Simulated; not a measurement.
# Ga2Rh2, PBE: a self-consistent calculation at fixed positions

Program: an electronic-structure code (development build), plane waves with its own PAW datasets. The cell is strained, with displaced atoms. It was generated, and needn't be a real material.

## Input

Lengths are in Å, energies in eV and positions fractional. Keys for the starting density, mixing and convergence are left out.

```yaml
crystal:
  lattice:
    - [5.971436, -0.005073, 0.013148]
    - [-0.002537, 2.984366, -0.024702]
    - [0.006574, -0.024702, 2.953968]
  atoms:
    - { symbol: Ga, position: [0.014766, 0.993844, 0.01274] }
    - { symbol: Ga, position: [0.515807, 0.993973, 0.973634] }
    - { symbol: Rh, position: [0.254189, 0.499908, 0.531373], spin: 1, spin_axis: [0.00223, -0.00836, 0.99996] }
    - { symbol: Rh, position: [0.744479, 0.45171, 0.478427], spin: -1, spin_axis: [0.00223, -0.00836, 0.99996] }
kpoints:
  mp_grid: { grid: [3, 6, 6], shift: [0.5, 0.5, 0.0] }
magnetization:
  noncollinear: true
  spin_orbit: false
scf:
  occupations: { method: fermi_dirac, width: 0.0245 }
hamiltonian:
  pseudopotentials: { kind: paw }
  xc: pbe
basis:
  ecutwfc: 420
```

## Result

- Free energy: -20374.1728 eV per cell, -5093.5432 eV per atom (its zero depends on the PAW datasets)
- Energy extrapolated to zero smearing: -20374.1706 eV per cell
- Valence electrons: 60
- k-points at the start of the run: 54
- Spin: spinor wavefunctions, with every site's spin moment under 0.01 μB

Electrons near each atom are the smooth valence density's integral over a sphere (radii in Å: Ga 1.40, Rh 1.40). The spheres may overlap, only waves up to 11 Å⁻¹ are summed, and the values aren't ionic charges.

| Atom | Electrons |
|---|---|
| Ga 1 | 12.53 |
| Ga 2 | 12.65 |
| Rh 3 | 16.62 |
| Rh 4 | 16.63 |

Long-wave Fourier components of the smooth valence density, as the integral over the cell of the density times exp(-iG·r), in electrons:

| h k l | d, Å | Re | Im |
|---|---|---|---|
| 1 0 0 | 5.971 | -0.91 | 0.07 |
| 2 0 0 | 2.986 | -3.59 | -3.68 |
| 0 1 0 | 2.984 | -2.81 | -2.54 |
| 0 0 1 | 2.954 | -3.06 | 1.42 |
| 1 -1 0 | 2.671 | -2.33 | 0.39 |
| 1 1 0 | 2.668 | 3.48 | 0.61 |
| 1 0 1 | 2.652 | 3.67 | -2.12 |
| 1 0 -1 | 2.643 | -2.32 | 2.01 |
| 0 1 -1 | 2.117 | 28.6 | 2.57 |
| 2 -1 0 | 2.112 | 28.3 | -5.35 |
| 2 1 0 | 2.109 | 28.1 | 0.04 |
| 2 0 1 | 2.104 | 28.1 | -2.44 |
| 2 0 -1 | 2.095 | 28.0 | -2.76 |
| 0 1 1 | 2.082 | 27.4 | 2.77 |

This state isn't known to be the ground state.
